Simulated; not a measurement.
# S4Mo4Co2, a composed functional: a self-consistent calculation at fixed positions

Program: an electronic-structure code (development build), plane waves with its own PAW datasets. The cell is a known structure type with other elements put in, at an estimated volume. It was generated, and needn't be a real material.

## Input

Lengths are in Å, energies in eV and positions fractional. Keys for the starting density, mixing and convergence are left out.

```yaml
crystal:
  lattice:
    - [6.069531, 0.0, 0.0]
    - [0.0, 2.967358, 0.0]
    - [-2.322734, 0.0, 8.407986]
  atoms:
    - { symbol: S, position: [0.2783, 0.25, 0.9891] }
    - { symbol: S, position: [0.7217, 0.75, 0.0109] }
    - { symbol: Mo, position: [0.6645, 0.25, 0.4802] }
    - { symbol: Mo, position: [0.3355, 0.75, 0.5198] }
    - { symbol: Co, position: [0.9971, 0.25, 0.3378] }
    - { symbol: Co, position: [0.0029, 0.75, 0.6622] }
    - { symbol: S, position: [0.526, 0.25, 0.6933] }
    - { symbol: S, position: [0.474, 0.75, 0.3067] }
    - { symbol: Mo, position: [0.8943, 0.25, 0.8857] }
    - { symbol: Mo, position: [0.1057, 0.75, 0.1143] }
kpoints:
  mp_grid: { grid: [3, 6, 2], shift: [0.0, 0.0, 0.5] }
magnetization:
  spin_polarized: false
scf:
  occupations: { method: fermi_dirac, width: 0.0213 }
  lower_state_search: "off"
hamiltonian:
  pseudopotentials: { kind: paw }
  xc: { exchange: { pbe: 0.63, b88: 0.37 }, correlation: pbesol }
basis:
  ecutwfc: 420
```

## Result

- Free energy: -33768.6503 eV per cell, -3376.8650 eV per atom (its zero depends on the PAW datasets)
- Energy extrapolated to zero smearing: -33768.6455 eV per cell
- Valence electrons: 114
- k-points at the start of the run: 12
- Spin: not polarised

Electrons near each atom are the smooth valence density's integral over a sphere (radii in Å: S 1.32, Mo 1.40, Co 1.39). The spheres may overlap, only waves up to 11 Å⁻¹ are summed, and the values aren't ionic charges.

| Atom | Electrons |
|---|---|
| S 1 | 5.82 |
| S 2 | 5.82 |
| Mo 3 | 13.43 |
| Mo 4 | 13.43 |
| Co 5 | 16.49 |
| Co 6 | 16.49 |
| S 7 | 6.06 |
| S 8 | 6.06 |
| Mo 9 | 13.44 |
| Mo 10 | 13.44 |

Long-wave Fourier components of the smooth valence density, as its integral over the cell times exp(-iG·r), in electrons:

| h k l | d, Å | Re | Im |
|---|---|---|---|
| 0 0 1 | 8.408 | -16.2 | 0.00 |
| 1 0 0 | 5.850 | 26.4 | 0.00 |
| 1 0 -1 | 5.544 | 18.1 | 0.00 |
| 1 0 1 | 4.296 | 2.41 | 0.00 |
| 0 0 2 | 4.204 | 11.4 | 0.00 |
| 1 0 -2 | 3.948 | -1.48 | 0.00 |
| 1 0 2 | 3.051 | -26.5 | 0.00 |
| 2 0 -1 | 3.024 | -0.38 | 0.00 |
| 2 0 0 | 2.925 | 21.6 | 0.00 |
| 1 0 -3 | 2.839 | 21.9 | 0.00 |
| 0 0 3 | 2.803 | 11.7 | 0.00 |
| 0 1 1 | 2.798 | -8.33 | 0.00 |
| 0 1 -1 | 2.798 | 8.33 | 0.00 |
| 2 0 -2 | 2.772 | -11.9 | 0.00 |

This state isn't known to be the ground state.
